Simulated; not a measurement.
# Ir2Y2, HSE06: a self-consistent calculation at fixed positions

Program: an electronic-structure code (development build), plane waves with its own PAW datasets. The cell is strained, with displaced atoms. It was generated, and needn't be a real material.

## Input

Lengths are in Å, energies in eV and positions fractional. Keys for the starting density, mixing and convergence are left out.

```yaml
crystal:
  lattice:
    - [3.510015, 0.011068, -3.448205]
    - [-0.074427, 3.487979, -0.085494]
    - [3.460071, -0.159921, 3.398261]
  atoms:
    - { symbol: Ir, position: [0.013683, 0.951878, 0.994607], spin: 1.0 }
    - { symbol: Ir, position: [0.523971, 0.029879, 0.456673], spin: 1.0 }
    - { symbol: "Y", position: [0.021879, 0.506045, 0.491044] }
    - { symbol: "Y", position: [0.516777, 0.383462, 0.992559] }
kpoints:
  mp_grid: { grid: [4, 5, 4], shift: [0, 0, 0] }
magnetization:
  spin_polarized: true
scf:
  occupations: { method: fermi_dirac }
hamiltonian:
  pseudopotentials: { kind: paw }
  xc: hse06
basis:
  ecutwfc: 420
```

## Result

- Free energy: -31579.0917 eV per cell, -7894.7729 eV per atom (its zero depends on the PAW datasets)
- Energy extrapolated to zero smearing: -31579.0696 eV per cell
- Valence electrons: 56
- k-points at the start of the run: 42
- Spin: collinear
- Total spin moment of the cell: about 0.2 μB

Electrons near each atom are the smooth valence density's integral over a sphere (radii in Å: Ir 1.40, Y 1.40). The spheres may overlap, only waves up to 11 Å⁻¹ are summed, and the values aren't ionic charges. The spin moments are the program's own, from other spheres that don't overlap.

| Atom | Electrons | Spin moment, μB |
|---|---|---|
| Ir 1 | 15.93 | 0.12 |
| Ir 2 | 15.98 | 0.12 |
| Y 3 | 8.95 | -0.01 |
| Y 4 | 9.04 | -0.01 |

Long-wave Fourier components of the smooth valence density, as its integral over the cell times exp(-iG·r), in electrons:

| h k l | d, Å | Re | Im |
|---|---|---|---|
| 1 0 0 | 4.920 | 0.06 | 0.64 |
| 0 0 1 | 4.841 | 0.51 | -3.33 |
| 1 0 1 | 3.482 | 10.5 | 1.68 |
| 0 1 0 | 3.482 | 11.4 | -2.67 |
| 1 0 -1 | 3.420 | 9.60 | -3.93 |
| 0 1 -1 | 2.919 | 1.81 | 3.21 |
| 1 1 0 | 2.849 | -0.52 | 8.99 |
| 1 -1 0 | 2.835 | -2.29 | -7.14 |
| 0 1 1 | 2.743 | 0.84 | -0.96 |
| 1 -1 1 | 2.517 | 22.4 | -3.46 |
| 1 1 -1 | 2.503 | 22.0 | -1.87 |
| 2 0 0 | 2.460 | 23.1 | -5.63 |
| 0 0 2 | 2.421 | 22.1 | 5.33 |
| 1 1 1 | 2.411 | 22.0 | 3.37 |

This state isn't known to be the ground state.
